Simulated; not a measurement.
# Fe2Ti2O6, r2SCAN: a self-consistent calculation at fixed positions

Program: an electronic-structure code (development build), plane waves with its own PAW datasets. The cell is strained, with displaced atoms. It was generated, and needn't be a real material.

## Input

Lengths are in Å, energies in eV and positions fractional. Keys for the starting density, mixing and convergence are left out.

```yaml
crystal:
  lattice:
    - [2.395666, -4.131948, 0.07841]
    - [-2.546196, 1.20686, 4.853908]
    - [-2.762305, -4.343627, 0.109099]
  atoms:
    - { symbol: Fe, position: [0.713321, 0.073567, 0.633018], spin: 4.0 }
    - { symbol: Fe, position: [0.273461, 0.910014, 0.349349], spin: 4.0 }
    - { symbol: Ti, position: [0.275904, 0.443753, 0.861768], spin: 1.0 }
    - { symbol: Ti, position: [0.752259, 0.565646, 0.152965], spin: 1.0 }
    - { symbol: O, position: [0.766653, 0.719451, 0.429083] }
    - { symbol: O, position: [0.161735, 0.705145, 0.748193] }
    - { symbol: O, position: [0.522977, 0.74764, 0.033117] }
    - { symbol: O, position: [0.200821, 0.244267, 0.570872] }
    - { symbol: O, position: [0.81699, 0.242197, 0.241527] }
    - { symbol: O, position: [0.497123, 0.256297, 0.947104] }
kpoints:
  mp_grid: { grid: [5, 4, 4], shift: [0.0, 0.0, 0.5] }
magnetization:
  spin_polarized: true
scf:
  occupations: { method: fermi_dirac, width: 0.0225 }
hamiltonian:
  pseudopotentials: { kind: paw }
  xc: r2scan
basis:
  ecutwfc: 500
```

## Result

- Free energy: -17400.3095 eV per cell, -1740.0310 eV per atom (its zero depends on the PAW datasets)
- Energy extrapolated to zero smearing: -17400.3089 eV per cell
- Valence electrons: 92
- k-points at the start of the run: 40
- Spin: collinear
- Total spin moment of the cell: about 8.0 μB

Electrons near each atom are the smooth valence density's integral over a sphere (radii in Å: Fe 1.40, Ti 1.40, O 0.95). The spheres may overlap, only waves up to 11 Å⁻¹ are summed, and the values aren't ionic charges. The spin moments are the program's own, from other spheres that don't overlap.

| Atom | Electrons | Spin moment, μB |
|---|---|---|
| Fe 1 | 15.54 | 3.46 |
| Fe 2 | 15.42 | 3.44 |
| Ti 3 | 11.86 | -0.10 |
| Ti 4 | 12.07 | -0.10 |
| O 5 | 5.84 | 0.08 |
| O 6 | 5.85 | 0.08 |
| O 7 | 5.73 | 0.11 |
| O 8 | 5.71 | 0.15 |
| O 9 | 5.82 | 0.10 |
| O 10 | 5.74 | 0.13 |

Long-wave Fourier components of the smooth valence density, as its integral over the cell times exp(-iG·r), in electrons:

| h k l | d, Å | Re | Im |
|---|---|---|---|
| 0 1 0 | 4.866 | 3.80 | 1.39 |
| 0 0 1 | 4.321 | -4.69 | -0.78 |
| 1 0 1 | 4.104 | -1.82 | -2.10 |
| 1 -1 0 | 4.056 | -7.47 | 0.49 |
| 0 1 1 | 3.926 | -11.2 | -1.39 |
| 1 0 0 | 3.687 | -9.08 | 1.03 |
| 1 -1 1 | 3.591 | -14.4 | 0.50 |
| 1 1 1 | 2.821 | -32.2 | -0.32 |
| 0 1 -1 | 2.809 | -29.1 | 0.89 |
| 1 -2 0 | 2.747 | -26.6 | 2.17 |
| 1 -1 -1 | 2.572 | 22.5 | -0.85 |
| 1 0 2 | 2.562 | 17.3 | -0.49 |
| 0 2 1 | 2.495 | 5.64 | 2.94 |
| 0 2 0 | 2.433 | -3.26 | -3.40 |

This state isn't known to be the ground state.
